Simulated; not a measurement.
# SnRhMn, a composed functional: a self-consistent calculation at fixed positions

Program: an electronic-structure code (development build), plane waves with its own PAW datasets. The cell is a known structure type with other elements put in, at an estimated volume. It was generated, and needn't be a real material.

## Input

Lengths are in Å, energies in eV and positions fractional. Keys for the starting density, mixing and convergence are left out.

```yaml
crystal:
  lattice:
    - [0.0, 3.062925, 3.062925]
    - [3.062925, 0.0, 3.062925]
    - [3.062925, 3.062925, 0.0]
  atoms:
    - { symbol: Sn, position: [0.0, 0.0, 0.0] }
    - { symbol: Rh, position: [0.5, 0.5, 0.5] }
    - { symbol: Mn, position: [0.25, 0.25, 0.25] }
kpoints:
  mp_grid: { grid: [5, 5, 5], shift: [0.0, 0.0, 0.0] }
magnetization:
  spin_polarized: false
scf:
  occupations: { method: fermi_dirac, width: 0.0351 }
  lower_state_search: "off"
hamiltonian:
  pseudopotentials: { kind: paw }
  xc: { exchange: b88, correlation: none }
basis:
  ecutwfc: 420
```

## Result

- Free energy: -16199.2570 eV per cell, -5399.7523 eV per atom (its zero depends on the PAW datasets)
- Energy extrapolated to zero smearing: -16199.2446 eV per cell
- Valence electrons: 46
- k-points at the start of the run: 10
- Spin: not polarised

Electrons near each atom are the smooth valence density's integral over a sphere (radii in Å: Sn 1.40, Rh 1.40, Mn 1.40). The spheres may overlap, only waves up to 11 Å⁻¹ are summed, and the values aren't ionic charges.

| Atom | Electrons |
|---|---|
| Sn 1 | 12.38 |
| Rh 2 | 16.09 |
| Mn 3 | 14.62 |

Long-wave Fourier components of the smooth valence density, as the integral over the cell of the density times exp(-iG·r), in electrons:

| h k l | d, Å | Re | Im |
|---|---|---|---|
| 0 0 1 | 3.537 | -2.79 | -11.4 |
| 0 1 0 | 3.537 | -2.79 | -11.4 |
| 1 0 0 | 3.537 | -2.79 | -11.4 |
| 1 1 1 | 3.537 | -2.79 | 11.4 |
| 0 1 1 | 3.063 | 8.59 | 0.00 |
| 1 0 1 | 3.063 | 8.59 | 0.00 |
| 1 1 0 | 3.063 | 8.59 | 0.00 |
| 0 1 -1 | 2.166 | 21.3 | 0.00 |
| 1 0 -1 | 2.166 | 21.3 | 0.00 |
| 1 1 2 | 2.166 | 21.3 | 0.00 |
| 1 -1 0 | 2.166 | 21.3 | 0.00 |
| 1 2 1 | 2.166 | 21.3 | 0.00 |
| 2 1 1 | 2.166 | 21.3 | 0.00 |
| 0 1 2 | 1.847 | -1.19 | 6.80 |

This state isn't known to be the ground state. Spin polarisation was switched off, and a magnetic state may lie much lower.
